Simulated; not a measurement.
# ScMn4Al8, r2SCAN: a self-consistent calculation at fixed positions

Program: an electronic-structure code (development build), plane waves with its own PAW datasets. The cell is a slab in vacuum. It was generated, and needn't be a real material.

## Input

Lengths are in Å, energies in eV and positions fractional. Keys for the starting density, mixing and convergence are left out.

```yaml
crystal:
  lattice:
    - [6.563301, 0.0, 0.0]
    - [-0.936188, -6.481572, 0.0]
    - [0.0, 0.0, 13.506039]
  atoms:
    - { symbol: Sc, position: [0.067411, 0.908038, 0.095504] }
    - { symbol: Mn, position: [0.188326, 0.28901, 0.266124] }
    - { symbol: Mn, position: [0.57906, 0.93093, 0.09629] }
    - { symbol: Mn, position: [0.053771, 0.421493, 0.094584] }
    - { symbol: Mn, position: [0.698873, 0.794544, 0.249395] }
    - { symbol: Al, position: [0.365108, 0.629174, 0.189975] }
    - { symbol: Al, position: [0.980111, 0.58767, 0.253609] }
    - { symbol: Al, position: [0.779886, 0.201782, 0.00631] }
    - { symbol: Al, position: [0.413537, 0.032465, 0.253294] }
    - { symbol: Al, position: [0.817334, 0.176403, 0.204612] }
    - { symbol: Al, position: [0.406821, 0.25673, 0.098886] }
    - { symbol: Al, position: [0.575115, 0.412867, 0.312232] }
    - { symbol: Al, position: [0.753151, 0.58113, 0.090489] }
kpoints:
  mp_grid: { grid: [3, 3, 1], shift: [0.0, 0.5, 0.0] }
magnetization:
  spin_polarized: false
scf:
  occupations: { method: fermi_dirac }
  lower_state_search: "off"
hamiltonian:
  pseudopotentials: { kind: paw }
  xc: r2scan
basis:
  ecutwfc: 500
```

## Result

- Free energy: -22070.0565 eV per cell, -1697.6967 eV per atom (its zero depends on the PAW datasets)
- Energy extrapolated to zero smearing: -22069.8016 eV per cell
- Valence electrons: 95
- k-points at the start of the run: 5
- Spin: not polarised

Electrons near each atom are the smooth valence density's integral over a sphere (radii in Å: Sc 1.40, Mn 1.40, Al 1.40). The spheres may overlap, only waves up to 11 Å⁻¹ are summed, and the values aren't ionic charges.

| Atom | Electrons |
|---|---|
| Sc 1 | 9.36 |
| Mn 2 | 14.51 |
| Mn 3 | 14.66 |
| Mn 4 | 14.64 |
| Mn 5 | 14.64 |
| Al 6 | 2.34 |
| Al 7 | 2.26 |
| Al 8 | 2.12 |
| Al 9 | 2.28 |
| Al 10 | 2.29 |
| Al 11 | 2.15 |
| Al 12 | 1.98 |
| Al 13 | 2.24 |

Long-wave Fourier components of the smooth valence density, as its integral over the cell times exp(-iG·r), in electrons:

| h k l | d, Å | Re | Im |
|---|---|---|---|
| 0 0 1 | 13.506 | 39.6 | -68.5 |
| 0 0 2 | 6.753 | -19.6 | -37.5 |
| 1 0 0 | 6.496 | 6.89 | 1.94 |
| 0 1 0 | 6.482 | 5.35 | 0.46 |
| 1 0 1 | 5.854 | 6.94 | -1.04 |
| 1 0 -1 | 5.854 | 6.28 | 5.47 |
| 0 1 1 | 5.843 | 7.33 | 0.05 |
| 0 1 -1 | 5.843 | 5.24 | 5.02 |
| 1 -1 0 | 4.956 | 6.74 | 25.2 |
| 1 0 2 | 4.682 | 4.85 | -5.83 |
| 1 0 -2 | 4.682 | 2.09 | 6.86 |
| 0 1 2 | 4.676 | 8.56 | -7.06 |
| 0 1 -2 | 4.676 | -3.05 | 6.87 |
| 1 -1 1 | 4.653 | 8.51 | -2.53 |

This state isn't known to be the ground state.
